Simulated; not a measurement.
# Sn4Co4Pr4, a composed functional: a self-consistent calculation at fixed positions

Program: an electronic-structure code (development build), plane waves with its own PAW datasets. The cell is a known structure type with other elements put in, then strained and with its atoms displaced. It was generated, and needn't be a real material.

## Input

Lengths are in Å, energies in eV and positions fractional. Keys for the starting density, mixing and convergence are left out.

```yaml
crystal:
  lattice:
    - [7.26035, 0.068271, 0.141174]
    - [0.04322, 4.499697, 0.023505]
    - [0.148012, 0.038927, 7.444971]
  atoms:
    - { symbol: Sn, position: [0.758061, 0.238804, 0.648333] }
    - { symbol: Sn, position: [0.768851, 0.688832, 0.095893] }
    - { symbol: Sn, position: [0.250398, 0.23875, 0.875538] }
    - { symbol: Sn, position: [0.257895, 0.792068, 0.38251] }
    - { symbol: Co, position: [0.162867, 0.22354, 0.522107] }
    - { symbol: Co, position: [0.322274, 0.751407, 0.069239] }
    - { symbol: Co, position: [0.639307, 0.232272, 0.944938] }
    - { symbol: Co, position: [0.861516, 0.773066, 0.422553] }
    - { symbol: Pr, position: [0.007965, 0.247221, 0.210263] }
    - { symbol: Pr, position: [0.491665, 0.77747, 0.649403] }
    - { symbol: Pr, position: [0.528357, 0.269091, 0.296959] }
    - { symbol: Pr, position: [0.986312, 0.777632, 0.791883] }
kpoints:
  mp_grid: { grid: [3, 4, 3], shift: [0.5, 0.5, 0.0] }
magnetization:
  spin_polarized: false
scf:
  occupations: { method: fermi_dirac }
  lower_state_search: "off"
hamiltonian:
  pseudopotentials: { kind: paw }
  xc: { exchange: slater, correlation: lyp }
basis:
  ecutwfc: 420
```

## Result

- Free energy: -70126.7213 eV per cell, -5843.8934 eV per atom (its zero depends on the PAW datasets)
- Energy extrapolated to zero smearing: -70125.9841 eV per cell
- Valence electrons: 176
- k-points at the start of the run: 18
- Spin: not polarised

Electrons near each atom are the smooth valence density's integral over a sphere (radii in Å: Sn 1.40, Co 1.39, Pr 1.40). The spheres may overlap, only waves up to 11 Å⁻¹ are summed, and the values aren't ionic charges.

| Atom | Electrons |
|---|---|
| Sn 1 | 12.63 |
| Sn 2 | 12.65 |
| Sn 3 | 12.49 |
| Sn 4 | 12.82 |
| Co 5 | 16.78 |
| Co 6 | 16.54 |
| Co 7 | 16.69 |
| Co 8 | 16.55 |
| Pr 9 | 10.62 |
| Pr 10 | 10.61 |
| Pr 11 | 10.57 |
| Pr 12 | 10.60 |

Long-wave Fourier components of the smooth valence density, as its integral over the cell times exp(-iG·r), in electrons:

| h k l | d, Å | Re | Im |
|---|---|---|---|
| 0 0 1 | 7.440 | -2.08 | -4.97 |
| 1 0 0 | 7.255 | 3.00 | -1.86 |
| 1 0 1 | 5.299 | -21.6 | 1.28 |
| 1 0 -1 | 5.096 | -13.4 | 6.65 |
| 0 1 0 | 4.499 | 8.78 | -1.17 |
| 0 1 1 | 3.867 | 10.3 | 2.64 |
| 1 1 0 | 3.856 | 3.97 | -1.23 |
| 0 1 -1 | 3.833 | -25.5 | -6.04 |
| 1 -1 0 | 3.792 | -0.03 | -10.2 |
| 0 0 2 | 3.720 | 21.6 | 4.20 |
| 2 0 0 | 3.628 | -29.5 | 1.61 |
| 1 1 1 | 3.465 | 7.75 | 4.44 |
| 1 -1 1 | 3.395 | -19.8 | -6.93 |
| 1 1 -1 | 3.383 | 16.4 | 6.01 |

This state isn't known to be the ground state.
